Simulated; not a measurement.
# O3VCu, PBE0: a self-consistent calculation at fixed positions

Program: an electronic-structure code (development build), plane waves with its own PAW datasets. The cell matches entry 1526340 of the Crystallography Open Database, at 1.032 times its volume per atom.

## Input

Lengths are in Å, energies in eV and positions fractional. Keys for the starting density, mixing and convergence are left out.

```yaml
crystal:
  lattice:
    - [5.01689622, 0.0, 0.0]
    - [2.39914877, 4.90377706, 0.0]
    - [-2.43160712, 1.15876903, 4.17341374]
  atoms:
    - { symbol: O, position: [0.3546, 0.2248, 0.9717], spin: 0.0 }
    - { symbol: V, position: [0.2087, 0.9368, 0.852], spin: 2.0 }
    - { symbol: O, position: [0.0112, 0.7636, 0.5628], spin: 0.0 }
    - { symbol: O, position: [0.2734, 0.7679, 0.2073], spin: 0.0 }
    - { symbol: Cu, position: [0.2214, 0.429, 0.3612], spin: -1.0 }
kpoints:
  mp_grid: { grid: [5, 4, 4], shift: [0, 0, 0] }
magnetization:
  spin_polarized: true
scf:
  occupations: { method: methfessel_paxton, width: 0.0311 }
hamiltonian:
  pseudopotentials: { kind: paw }
  xc: pbe0
basis:
  ecutwfc: 420
```

## Result

- Free energy: -11231.8527 eV per cell, -2246.3705 eV per atom (its zero depends on the PAW datasets)
- Energy extrapolated to zero smearing: -11231.8527 eV per cell
- Valence electrons: 50
- k-points at the start of the run: 42
- Spin: collinear
- Total spin moment of the cell: about 0.0 μB

Electrons near each atom are the smooth valence density's integral over a sphere (radii in Å: O 0.95, V 1.40, Cu 1.40). The spheres may overlap, only waves up to 11 Å⁻¹ are summed, and the values aren't ionic charges. The spin moments are the program's own, from other spheres that don't overlap.

| Atom | Electrons | Spin moment, μB |
|---|---|---|
| O 1 | 5.45 | -0.34 |
| V 2 | 12.62 | 0.97 |
| O 3 | 5.54 | -0.34 |
| O 4 | 5.55 | -0.35 |
| Cu 5 | 17.78 | -0.50 |

Long-wave Fourier components of the smooth valence density, as the integral over the cell of the density times exp(-iG·r), in electrons:

| h k l | d, Å | Re | Im |
|---|---|---|---|
| 0 1 0 | 4.725 | -3.60 | 2.35 |
| 0 0 1 | 4.173 | -2.70 | -6.67 |
| 1 0 -1 | 4.133 | 0.12 | -2.71 |
| 1 1 0 | 4.133 | -2.21 | 11.8 |
| 1 0 0 | 3.786 | 6.41 | -33.9 |
| 1 1 -1 | 3.664 | -6.42 | -21.2 |
| 0 1 1 | 3.650 | 10.4 | 15.3 |
| 0 1 -1 | 2.781 | 16.7 | -16.4 |
| 1 -1 -1 | 2.751 | -20.0 | -13.2 |
| 1 2 0 | 2.702 | 17.5 | -1.47 |
| 1 1 1 | 2.520 | 14.7 | -6.84 |
| 2 1 -1 | 2.507 | -13.1 | -4.34 |
| 1 0 -2 | 2.483 | -18.3 | 3.57 |
| 1 -1 0 | 2.422 | 1.36 | -0.59 |

This state isn't known to be the ground state. A hybrid can settle in a wrong state on a partly filled d or f shell, so these values are doubtful.
